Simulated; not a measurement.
# La2Si4Al2, a composed functional: a self-consistent calculation at fixed positions

Program: an electronic-structure code (development build), plane waves with its own PAW datasets. The cell is strained, with displaced atoms. It was generated, and needn't be a real material.

## Input

Lengths are in Å, energies in eV and positions fractional. Keys for the starting density, mixing and convergence are left out.

```yaml
crystal:
  lattice:
    - [2.059094, 3.56186, 0.000896]
    - [-2.058813, 3.561697, 0.003252]
    - [-0.006422, 0.006528, 11.222027]
  atoms:
    - { symbol: La, position: [0.015986, 0.964259, 0.191527] }
    - { symbol: La, position: [0.039665, 0.960931, 0.831483] }
    - { symbol: Si, position: [0.340811, 0.35676, 0.006437] }
    - { symbol: Si, position: [0.670731, 0.688374, 0.998525] }
    - { symbol: Si, position: [0.305427, 0.344019, 0.356187] }
    - { symbol: Si, position: [0.622604, 0.70701, 0.651193] }
    - { symbol: Al, position: [0.32632, 0.331767, 0.578508] }
    - { symbol: Al, position: [0.645962, 0.683588, 0.424476] }
kpoints:
  mp_grid: { grid: [5, 5, 2], shift: [0.0, 0.0, 0.0] }
magnetization:
  spin_polarized: false
scf:
  occupations: { method: fermi_dirac, width: 0.0236 }
  lower_state_search: "off"
hamiltonian:
  pseudopotentials: { kind: paw }
  xc: { exchange: { pbe: 0.26, slater: 0.74 }, correlation: pbe }
basis:
  ecutwfc: 420
```

## Result

- Free energy: -15591.1393 eV per cell, -1948.8924 eV per atom (its zero depends on the PAW datasets)
- Energy extrapolated to zero smearing: -15591.1343 eV per cell
- Valence electrons: 44
- k-points at the start of the run: 26
- Spin: not polarised

Electrons near each atom are the smooth valence density's integral over a sphere (radii in Å: La 1.40, Si 1.40, Al 1.40). The spheres may overlap, only waves up to 11 Å⁻¹ are summed, and the values aren't ionic charges.

| Atom | Electrons |
|---|---|
| La 1 | 8.30 |
| La 2 | 8.33 |
| Si 3 | 3.59 |
| Si 4 | 3.59 |
| Si 5 | 3.53 |
| Si 6 | 3.46 |
| Al 7 | 2.22 |
| Al 8 | 2.22 |

Long-wave Fourier components of the smooth valence density, as the integral over the cell of the density times exp(-iG·r), in electrons:

| h k l | d, Å | Re | Im |
|---|---|---|---|
| 0 0 1 | 11.222 | 6.78 | -0.59 |
| 0 0 2 | 5.611 | -3.90 | 1.32 |
| 0 0 3 | 3.741 | -3.91 | 1.97 |
| 1 0 0 | 3.565 | 5.83 | -2.27 |
| 0 1 0 | 3.565 | 6.34 | 2.97 |
| 1 1 0 | 3.562 | 6.11 | 0.77 |
| 0 1 1 | 3.399 | 2.28 | 1.15 |
| 1 0 -1 | 3.398 | 5.06 | 0.46 |
| 1 0 1 | 3.397 | 3.41 | -1.21 |
| 0 1 -1 | 3.396 | 5.48 | 1.06 |
| 1 1 1 | 3.396 | 6.46 | 0.35 |
| 1 1 -1 | 3.394 | 2.33 | 0.69 |
| 0 1 2 | 3.011 | -5.08 | -0.65 |
| 1 0 -2 | 3.010 | -7.53 | -0.18 |

This state isn't known to be the ground state.
